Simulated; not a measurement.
# RuB2Os2, PBE: a self-consistent calculation at fixed positions

Program: an electronic-structure code (development build), plane waves with its own PAW datasets. The cell is a known structure type with other elements put in, then strained and with its atoms displaced. It was generated, and needn't be a real material.

## Input

Lengths are in Å, energies in eV and positions fractional. Keys for the starting density, mixing and convergence are left out.

```yaml
crystal:
  lattice:
    - [-0.07541, 3.638257, 0.003275]
    - [3.45874, -0.07541, 0.018054]
    - [1.670605, 1.777604, -4.244081]
  atoms:
    - { symbol: Ru, position: [0.966465, 0.012919, 0.9845] }
    - { symbol: B, position: [0.37042, 0.420692, 0.22061] }
    - { symbol: B, position: [0.633203, 0.655337, 0.713574] }
    - { symbol: Os, position: [0.743792, 0.264167, 0.528542] }
    - { symbol: Os, position: [0.279146, 0.802756, 0.5061] }
kpoints:
  mp_grid: { grid: [5, 6, 4], shift: [0.5, 0.5, 0.0] }
magnetization:
  spin_polarized: false
scf:
  occupations: { method: fermi_dirac }
  lower_state_search: "off"
hamiltonian:
  pseudopotentials: { kind: paw }
  xc: pbe
basis:
  ecutwfc: 420
```

## Result

- Free energy: -28954.8694 eV per cell, -5790.9739 eV per atom (its zero depends on the PAW datasets)
- Energy extrapolated to zero smearing: -28954.8067 eV per cell
- Valence electrons: 54
- k-points at the start of the run: 60
- Spin: not polarised

Electrons near each atom are the smooth valence density's integral over a sphere (radii in Å: Ru 1.40, B 1.15, Os 1.40). The spheres may overlap, only waves up to 11 Å⁻¹ are summed, and the values aren't ionic charges.

| Atom | Electrons |
|---|---|
| Ru 1 | 15.24 |
| B 2 | 3.15 |
| B 3 | 4.19 |
| Os 4 | 16.14 |
| Os 5 | 16.06 |

Long-wave Fourier components of the smooth valence density, as its integral over the cell times exp(-iG·r), in electrons:

| h k l | d, Å | Re | Im |
|---|---|---|---|
| 0 0 1 | 4.255 | -11.5 | 3.81 |
| 1 0 0 | 3.346 | 5.88 | 2.45 |
| 1 0 1 | 3.341 | 8.59 | 2.59 |
| 0 1 0 | 3.214 | 10.3 | -0.76 |
| 0 1 1 | 3.191 | 7.27 | 0.51 |
| 1 -1 0 | 2.560 | -5.13 | 0.75 |
| 1 1 1 | 2.454 | -3.53 | 7.16 |
| 1 0 -1 | 2.239 | 10.4 | 0.65 |
| 1 0 2 | 2.234 | 7.82 | 3.08 |
| 0 1 -1 | 2.204 | 5.37 | -1.38 |
| 1 -1 1 | 2.199 | 18.1 | 2.95 |
| 1 -1 -1 | 2.188 | 17.8 | 4.10 |
| 0 1 2 | 2.182 | 7.60 | 1.04 |
| 1 1 0 | 2.133 | 16.9 | -2.37 |

This state isn't known to be the ground state.
